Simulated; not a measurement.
# AsP, a composed functional: a self-consistent calculation at fixed positions

Program: an electronic-structure code (development build), plane waves with its own PAW datasets. The cell is a known structure type with other elements put in, then strained and with its atoms displaced. It was generated, and needn't be a real material.

## Input

Lengths are in Å, energies in eV and positions fractional. Keys for the starting density, mixing and convergence are left out.

```yaml
crystal:
  lattice:
    - [1.792638, 3.13288, -0.019091]
    - [-1.768047, 3.118682, -0.007055]
    - [-0.018997, -2.0974, 3.263959]
  atoms:
    - { symbol: As, position: [0.035046, 0.999981, 0.997589] }
    - { symbol: P, position: [0.514767, 0.491071, 0.51012] }
kpoints:
  mp_grid: { grid: [6, 6, 6], shift: [0.5, 0.0, 0.5] }
magnetization:
  spin_polarized: false
scf:
  occupations: { method: cold, width: 0.0194 }
  lower_state_search: "off"
hamiltonian:
  pseudopotentials: { kind: paw }
  xc:
    exchange: { pbe: { weight: 1.0, kappa: 1.09, mu: 0.2055 } }
    correlation: lyp
basis:
  ecutwfc: 420
```

## Result

- Free energy: -5606.7097 eV per cell, -2803.3549 eV per atom (its zero depends on the PAW datasets)
- Energy extrapolated to zero smearing: -5606.7097 eV per cell
- Valence electrons: 20
- k-points at the start of the run: 108
- Spin: not polarised

Electrons near each atom are the smooth valence density's integral over a sphere (radii in Å: As 1.40, P 1.39). The spheres may overlap, only waves up to 11 Å⁻¹ are summed, and the values aren't ionic charges.

| Atom | Electrons |
|---|---|
| As 1 | 13.99 |
| P 2 | 4.47 |

Long-wave Fourier components of the smooth valence density, as its integral over the cell times exp(-iG·r), in electrons:

| h k l | d, Å | Re | Im |
|---|---|---|---|
| 0 0 1 | 3.255 | 8.45 | 0.30 |
| 1 1 -1 | 2.984 | 7.96 | -2.37 |
| 1 0 0 | 2.950 | 7.98 | -2.00 |
| 0 1 0 | 2.942 | 8.20 | -0.10 |
| 1 0 -1 | 2.632 | 10.2 | -2.17 |
| 1 1 0 | 2.623 | 10.1 | -2.03 |
| 0 1 -1 | 2.605 | 10.3 | 0.01 |
| 1 1 -2 | 1.932 | 6.89 | -1.68 |
| 0 1 1 | 1.916 | 7.03 | 0.10 |
| 1 0 1 | 1.910 | 6.86 | -1.42 |
| 2 1 -1 | 1.805 | 5.80 | -2.81 |
| 1 2 -1 | 1.792 | 6.20 | -1.47 |
| 1 -1 0 | 1.780 | 6.18 | -1.38 |
| 1 0 -2 | 1.661 | 5.71 | -1.37 |

This state isn't known to be the ground state.
